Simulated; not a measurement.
# Sb4Au4Na8, r2SCAN: a self-consistent calculation at fixed positions

Program: an electronic-structure code (development build), plane waves with its own PAW datasets. The cell is a slab in vacuum. It was generated, and needn't be a real material.

## Input

Lengths are in Å, energies in eV and positions fractional. Keys for the starting density, mixing and convergence are left out.

```yaml
crystal:
  lattice:
    - [5.823911, 0.0, 0.0]
    - [1.11822, 5.687236, 0.0]
    - [0.0, 0.0, 26.38792222]
  atoms:
    - { symbol: Sb, position: [0.218961, 0.808536, 0.43382172] }
    - { symbol: Sb, position: [0.291566, 0.77569, 0.64791941] }
    - { symbol: Sb, position: [0.815539, 0.126693, 0.32667455] }
    - { symbol: Sb, position: [0.830688, 0.231734, 0.52807384] }
    - { symbol: Au, position: [0.54434, 0.436182, 0.47669385] }
    - { symbol: Au, position: [0.529501, 0.450295, 0.67788294] }
    - { symbol: Au, position: [0.472142, 0.517872, 0.37183111] }
    - { symbol: Au, position: [0.493797, 0.450132, 0.58655727] }
    - { symbol: Na, position: [0.728512, 0.998376, 0.42087893] }
    - { symbol: Na, position: [0.6602, 0.91174, 0.63847738] }
    - { symbol: Na, position: [0.277281, 0.021237, 0.32211706] }
    - { symbol: Na, position: [0.367152, 0.005217, 0.54091831] }
    - { symbol: Na, position: [0.052058, 0.5998, 0.33551447] }
    - { symbol: Na, position: [0.041955, 0.688594, 0.51665804] }
    - { symbol: Na, position: [0.988543, 0.367235, 0.42827237] }
    - { symbol: Na, position: [0.020495, 0.256159, 0.63297363] }
kpoints:
  mp_grid: { grid: [3, 3, 1], shift: [0.5, 0.0, 0.0] }
magnetization:
  spin_polarized: false
scf:
  occupations: { method: fermi_dirac }
  lower_state_search: "off"
hamiltonian:
  pseudopotentials: { kind: paw }
  xc: r2scan
efield:
  axis: 3
  dipole_correction: true
  amplitude: -0.013
basis:
  ecutwfc: 500
```

## Result

- Free energy: -90559.1162 eV per cell, -5659.9448 eV per atom (its zero depends on the PAW datasets)
- Energy extrapolated to zero smearing: -90559.0416 eV per cell
- Valence electrons: 208
- k-points at the start of the run: 5
- Spin: not polarised

Electrons near each atom are the smooth valence density's integral over a sphere (radii in Å: Sb 1.40, Au 1.40, Na 1.40). The spheres may overlap, only waves up to 11 Å⁻¹ are summed, and the values aren't ionic charges.

| Atom | Electrons |
|---|---|
| Sb 1 | 13.31 |
| Sb 2 | 13.55 |
| Sb 3 | 13.16 |
| Sb 4 | 13.52 |
| Au 5 | 18.12 |
| Au 6 | 18.18 |
| Au 7 | 17.88 |
| Au 8 | 18.12 |
| Na 9 | 8.45 |
| Na 10 | 8.45 |
| Na 11 | 8.34 |
| Na 12 | 8.29 |
| Na 13 | 8.37 |
| Na 14 | 8.43 |
| Na 15 | 8.37 |
| Na 16 | 8.27 |

Long-wave Fourier components of the smooth valence density, as its integral over the cell times exp(-iG·r), in electrons:

| h k l | d, Å | Re | Im |
|---|---|---|---|
| 0 0 1 | 26.388 | -154 | -1.52 |
| 0 0 2 | 13.194 | 39.7 | 2.05 |
| 0 0 3 | 8.796 | 40.6 | -2.51 |
| 0 0 4 | 6.597 | -39.3 | 4.55 |
| 1 0 0 | 5.715 | -35.2 | -2.04 |
| 0 1 0 | 5.687 | -30.3 | -10.9 |
| 1 0 1 | 5.585 | 26.3 | -21.6 |
| 1 0 -1 | 5.585 | 22.9 | 22.8 |
| 0 1 1 | 5.560 | 23.0 | -3.60 |
| 0 1 -1 | 5.560 | 25.4 | 21.1 |
| 0 0 5 | 5.278 | -9.21 | -7.67 |
| 1 0 2 | 5.244 | -3.45 | 24.9 |
| 1 0 -2 | 5.244 | -0.90 | -17.9 |
| 0 1 2 | 5.223 | -13.3 | 1.24 |

This state isn't known to be the ground state.
